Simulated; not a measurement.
# Ni5La, a composed functional: a self-consistent calculation at fixed positions

Program: an electronic-structure code (development build), plane waves with its own PAW datasets. The cell is a known structure type with other elements put in, then strained and with its atoms displaced. It was generated, and needn't be a real material.

## Input

Lengths are in Å, energies in eV and positions fractional. Keys for the starting density, mixing and convergence are left out.

```yaml
crystal:
  lattice:
    - [2.560704, 4.552528, 0.025753]
    - [-2.451998, 4.489767, 0.153378]
    - [-0.106699, 0.086465, 4.173576]
  atoms:
    - { symbol: Ni, position: [0.316595, 0.344736, 0.013224] }
    - { symbol: Ni, position: [0.643484, 0.699128, 0.000819] }
    - { symbol: Ni, position: [0.485374, 0.49498, 0.522901] }
    - { symbol: Ni, position: [0.498329, 0.998013, 0.512347] }
    - { symbol: Ni, position: [0.997177, 0.506704, 0.501485] }
    - { symbol: La, position: [0.006825, 0.980777, 0.99221] }
kpoints:
  mp_grid: { grid: [2, 3, 3], shift: [0, 0, 0] }
magnetization:
  spin_polarized: false
scf:
  occupations: { method: fermi_dirac }
hamiltonian:
  pseudopotentials: { kind: paw }
  xc: { preset: r2scan0, exx: 0.061 }
basis:
  ecutwfc: 500
```

## Result

The hybrid ran on the mesh above. Its free energy and density were then corrected to a 4×4×4 mesh, by adding the change that an r2SCAN run showed between the two meshes.

- Free energy: -35487.5591 eV per cell, -5914.5932 eV per atom (its zero depends on the PAW datasets)
- Valence electrons: 101
- k-points at the start of the run: 10
- Spin: not polarised

Electrons near each atom are the smooth valence density's integral over a sphere (radii in Å: Ni 1.38, La 1.40). The spheres may overlap, only waves up to 11 Å⁻¹ are summed, and the values aren't ionic charges.

| Atom | Electrons |
|---|---|
| Ni 1 | 17.70 |
| Ni 2 | 17.65 |
| Ni 3 | 17.61 |
| Ni 4 | 17.72 |
| Ni 5 | 17.65 |
| La 6 | 8.23 |

Long-wave Fourier components of the smooth valence density, as its integral over the cell times exp(-iG·r), in electrons:

| h k l | d, Å | Re | Im |
|---|---|---|---|
| 1 1 0 | 4.517 | -26.3 | 2.71 |
| 1 0 0 | 4.428 | -25.3 | -3.66 |
| 0 1 0 | 4.331 | -22.9 | 3.06 |
| 0 0 1 | 4.167 | -9.03 | 2.51 |
| 1 1 1 | 3.128 | 4.07 | 0.39 |
| 0 1 1 | 3.105 | 4.95 | 1.74 |
| 1 0 -1 | 3.074 | 4.34 | 1.44 |
| 1 1 -1 | 3.001 | 2.44 | -2.83 |
| 1 0 1 | 2.997 | 2.59 | -2.94 |
| 0 1 -1 | 2.910 | 6.17 | 1.99 |
| 2 1 0 | 2.611 | 15.7 | 0.76 |
| 1 2 0 | 2.551 | 14.9 | -6.38 |
| 1 -1 0 | 2.503 | 14.0 | 6.02 |
| 2 2 0 | 2.259 | 26.5 | 3.36 |

This state isn't known to be the ground state.
